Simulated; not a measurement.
# ZnSe, r2SCAN: a self-consistent calculation at fixed positions

Program: an electronic-structure code (development build), plane waves with its own PAW datasets. The cell matches entry 1538613 of the Crystallography Open Database, at 1.035 times its volume per atom.

## Input

Lengths are in Å, energies in eV and positions fractional. Keys for the starting density, mixing and convergence are left out.

```yaml
crystal:
  lattice:
    - [0.0, 2.919814, 2.919814]
    - [2.919814, 0.0, 2.919814]
    - [2.919814, 2.919814, 0.0]
  atoms:
    - { symbol: Zn, position: [0.25, 0.25, 0.25] }
    - { symbol: Se, position: [0.0, 0.0, 0.0] }
kpoints:
  mp_grid: { grid: [5, 5, 5], shift: [0.0, 0.0, 0.0] }
magnetization:
  spin_polarized: false
scf:
  occupations: { method: fermi_dirac }
  lower_state_search: "off"
hamiltonian:
  pseudopotentials: { kind: paw }
  xc: r2scan
basis:
  ecutwfc: 500
```

## Result

- Free energy: -8805.4142 eV per cell, -4402.7071 eV per atom (its zero depends on the PAW datasets)
- Energy extrapolated to zero smearing: -8805.4142 eV per cell
- Valence electrons: 28
- k-points at the start of the run: 10
- Spin: not polarised

Electrons near each atom are the smooth valence density's integral over a sphere (radii in Å: Zn 1.40, Se 1.40). The spheres may overlap, only waves up to 11 Å⁻¹ are summed, and the values aren't ionic charges.

| Atom | Electrons |
|---|---|
| Zn 1 | 11.22 |
| Se 2 | 15.19 |

Long-wave Fourier components of the smooth valence density, as its integral over the cell times exp(-iG·r), in electrons:

| h k l | d, Å | Re | Im |
|---|---|---|---|
| 1 1 1 | 3.372 | 11.7 | 8.90 |
| 0 0 1 | 3.372 | 11.7 | -8.90 |
| 0 1 0 | 3.372 | 11.7 | -8.90 |
| 1 0 0 | 3.372 | 11.7 | -8.90 |
| 0 1 1 | 2.920 | 2.41 | 0.00 |
| 1 0 1 | 2.920 | 2.41 | 0.00 |
| 1 1 0 | 2.920 | 2.41 | 0.00 |
| 1 2 1 | 2.065 | 14.6 | 0.00 |
| 2 1 1 | 2.065 | 14.6 | 0.00 |
| 0 1 -1 | 2.065 | 14.6 | 0.00 |
| 1 0 -1 | 2.065 | 14.6 | 0.00 |
| 1 1 2 | 2.065 | 14.6 | 0.00 |
| 1 -1 0 | 2.065 | 14.6 | 0.00 |
| 1 2 2 | 1.761 | 6.74 | -5.74 |

This state isn't known to be the ground state.
